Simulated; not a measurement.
# As2Cs2H4O8, a composed functional: a self-consistent calculation at fixed positions

Program: an electronic-structure code (development build), plane waves with its own PAW datasets. The cell is strained, with displaced atoms. It was generated, and needn't be a real material.

## Input

Lengths are in Å, energies in eV and positions fractional. Keys for the starting density, mixing and convergence are left out.

```yaml
crystal:
  lattice:
    - [0.01518, 5.657063, 4.17409]
    - [0.027432, -5.605168, 4.100878]
    - [5.658785, -0.032301, -4.106308]
  atoms:
    - { symbol: As, position: [0.001865, 0.001192, 0.000462] }
    - { symbol: As, position: [0.748401, 0.246499, 0.500614] }
    - { symbol: Cs, position: [0.48681, 0.48713, 0.99781] }
    - { symbol: Cs, position: [0.239633, 0.733103, 0.496042] }
    - { symbol: H, position: [0.007025, 0.648363, 0.919933] }
    - { symbol: H, position: [0.724597, 0.085551, 0.075941] }
    - { symbol: H, position: [0.834558, 0.974056, 0.573229] }
    - { symbol: H, position: [0.393085, 0.252044, 0.415763] }
    - { symbol: O, position: [0.21368, 0.274821, 0.239627] }
    - { symbol: O, position: [0.037145, 0.981878, 0.764179] }
    - { symbol: O, position: [0.723308, 0.281724, 0.258648] }
    - { symbol: O, position: [0.023558, 0.469705, 0.739788] }
    - { symbol: O, position: [0.021723, 0.783861, 0.052897] }
    - { symbol: O, position: [0.729332, 0.966571, 0.941973] }
    - { symbol: O, position: [0.721862, 0.983375, 0.444976] }
    - { symbol: O, position: [0.528621, 0.268769, 0.553978] }
kpoints:
  mp_grid: { grid: [3, 3, 3], shift: [0.5, 0.5, 0.5] }
magnetization:
  spin_polarized: false
scf:
  occupations: { method: fermi_dirac }
  lower_state_search: "off"
hamiltonian:
  pseudopotentials: { kind: paw }
  xc: { exchange: rpbe, correlation: pbe }
total_charge: -1
basis:
  ecutwfc: 420
```

## Result

- Free energy: -25697.0247 eV per cell, -1606.0640 eV per atom (its zero depends on the PAW datasets)
- Energy extrapolated to zero smearing: -25696.9748 eV per cell
- Valence electrons: 101
- k-points at the start of the run: 14
- Spin: not polarised

Electrons near each atom are the smooth valence density's integral over a sphere (radii in Å: As 1.40, Cs 1.40, H 0.66, O 0.95). The spheres may overlap, only waves up to 11 Å⁻¹ are summed, and the values aren't ionic charges.

| Atom | Electrons |
|---|---|
| As 1 | 16.41 |
| As 2 | 16.34 |
| Cs 3 | 6.73 |
| Cs 4 | 6.73 |
| H 5 | 0.96 |
| H 6 | 0.92 |
| H 7 | 0.99 |
| H 8 | 0.94 |
| O 9 | 5.74 |
| O 10 | 5.75 |
| O 11 | 5.73 |
| O 12 | 5.72 |
| O 13 | 5.95 |
| O 14 | 5.92 |
| O 15 | 6.00 |
| O 16 | 5.91 |

Long-wave Fourier components of the smooth valence density, as its integral over the cell times exp(-iG·r), in electrons:

| h k l | d, Å | Re | Im |
|---|---|---|---|
| 1 0 0 | 5.795 | 17.1 | 16.0 |
| 1 0 -1 | 5.758 | 16.8 | -17.2 |
| 0 1 0 | 5.749 | 16.7 | -17.6 |
| 0 1 -1 | 5.700 | 17.0 | 16.5 |
| 0 0 1 | 5.680 | 0.18 | 0.06 |
| 1 -1 0 | 5.631 | 0.06 | 0.38 |
| 1 1 -1 | 4.137 | -0.01 | -0.56 |
| 1 -1 -1 | 4.003 | 33.5 | -0.55 |
| 1 -1 1 | 3.994 | 33.6 | -0.31 |
| 1 1 0 | 3.361 | 27.9 | 20.3 |
| 2 0 -1 | 3.354 | 28.5 | -17.7 |
| 1 1 -2 | 3.327 | 28.1 | 19.6 |
| 0 2 -1 | 3.314 | 27.5 | -16.2 |
| 1 0 1 | 3.308 | 17.6 | -2.21 |

This state isn't known to be the ground state.
